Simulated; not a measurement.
# InCe8Ge2, PBE: a self-consistent calculation at fixed positions

Program: an electronic-structure code (development build), plane waves with its own PAW datasets. The system is an isolated atom, molecule or cluster in a periodic box.

## Input

Lengths are in Å, energies in eV and positions fractional. Keys for the starting density, mixing and convergence are left out.

```yaml
crystal:
  lattice:
    - [15.914982, 0.0, 0.0]
    - [0.0, 16.749041, 0.0]
    - [0.0, 0.0, 16.021028]
  atoms:
    - { symbol: In, position: [0.494891475, 0.501159734, 0.499177903] }
    - { symbol: Ce, position: [0.630542335, 0.442791885, 0.657162726] }
    - { symbol: Ce, position: [0.509691681, 0.297713521, 0.5446573] }
    - { symbol: Ce, position: [0.430750491, 0.587844067, 0.688758039] }
    - { symbol: Ce, position: [0.313315839, 0.433177268, 0.57904332] }
    - { symbol: Ge, position: [0.614683903, 0.616920778, 0.586819931] }
    - { symbol: Ge, position: [0.382251192, 0.380203277, 0.410740178] }
    - { symbol: Ce, position: [0.686684161, 0.561584241, 0.415072624] }
    - { symbol: Ce, position: [0.557479719, 0.419187715, 0.311241961] }
    - { symbol: Ce, position: [0.368555152, 0.555729513, 0.342253233] }
    - { symbol: Ce, position: [0.497309503, 0.702286479, 0.452080211] }
kpoints:
  mp_grid: { grid: [1, 1, 1], shift: [0.0, 0.0, 0.0] }
magnetization:
  spin_polarized: false
scf:
  occupations: { method: fermi_dirac }
  lower_state_search: "off"
hamiltonian:
  pseudopotentials: { kind: paw }
  xc: pbe
total_charge: -1
basis:
  ecutwfc: 420
```

## Result

- Free energy: -66777.2906 eV per cell, -6070.6628 eV per atom (its zero depends on the PAW datasets)
- Energy extrapolated to zero smearing: -66775.4729 eV per cell
- Valence electrons: 138
- k-points at the start of the run: 1
- Spin: not polarised

Electrons near each atom are the smooth valence density's integral over a sphere (radii in Å: In 1.40, Ce 1.40, Ge 1.40). The spheres may overlap, only waves up to 11 Å⁻¹ are summed, and the values aren't ionic charges.

| Atom | Electrons |
|---|---|
| In 1 | 11.48 |
| Ce 2 | 9.29 |
| Ce 3 | 9.28 |
| Ce 4 | 9.26 |
| Ce 5 | 9.30 |
| Ge 6 | 12.73 |
| Ge 7 | 12.75 |
| Ce 8 | 9.29 |
| Ce 9 | 9.28 |
| Ce 10 | 9.30 |
| Ce 11 | 9.28 |

Long-wave Fourier components of the smooth valence density, as its integral over the cell times exp(-iG·r), in electrons:

| h k l | d, Å | Re | Im |
|---|---|---|---|
| 0 1 0 | 16.749 | -103 | -0.09 |
| 0 0 1 | 16.021 | -100 | -0.87 |
| 1 0 0 | 15.915 | -103 | -0.93 |
| 0 1 1 | 11.577 | 69.1 | 1.18 |
| 0 1 -1 | 11.577 | 75.9 | -0.54 |
| 1 1 0 | 11.537 | 64.4 | 0.67 |
| 1 -1 0 | 11.537 | 83.8 | 0.88 |
| 1 0 1 | 11.291 | 69.0 | 1.23 |
| 1 0 -1 | 11.291 | 79.9 | -0.25 |
| 1 1 1 | 9.362 | -31.7 | -0.40 |
| 1 1 -1 | 9.362 | -48.1 | -0.65 |
| 1 -1 1 | 9.362 | -64.1 | -2.00 |
| 1 -1 -1 | 9.362 | -62.4 | 1.07 |
| 0 2 0 | 8.374 | 37.2 | 0.03 |

This state isn't known to be the ground state.
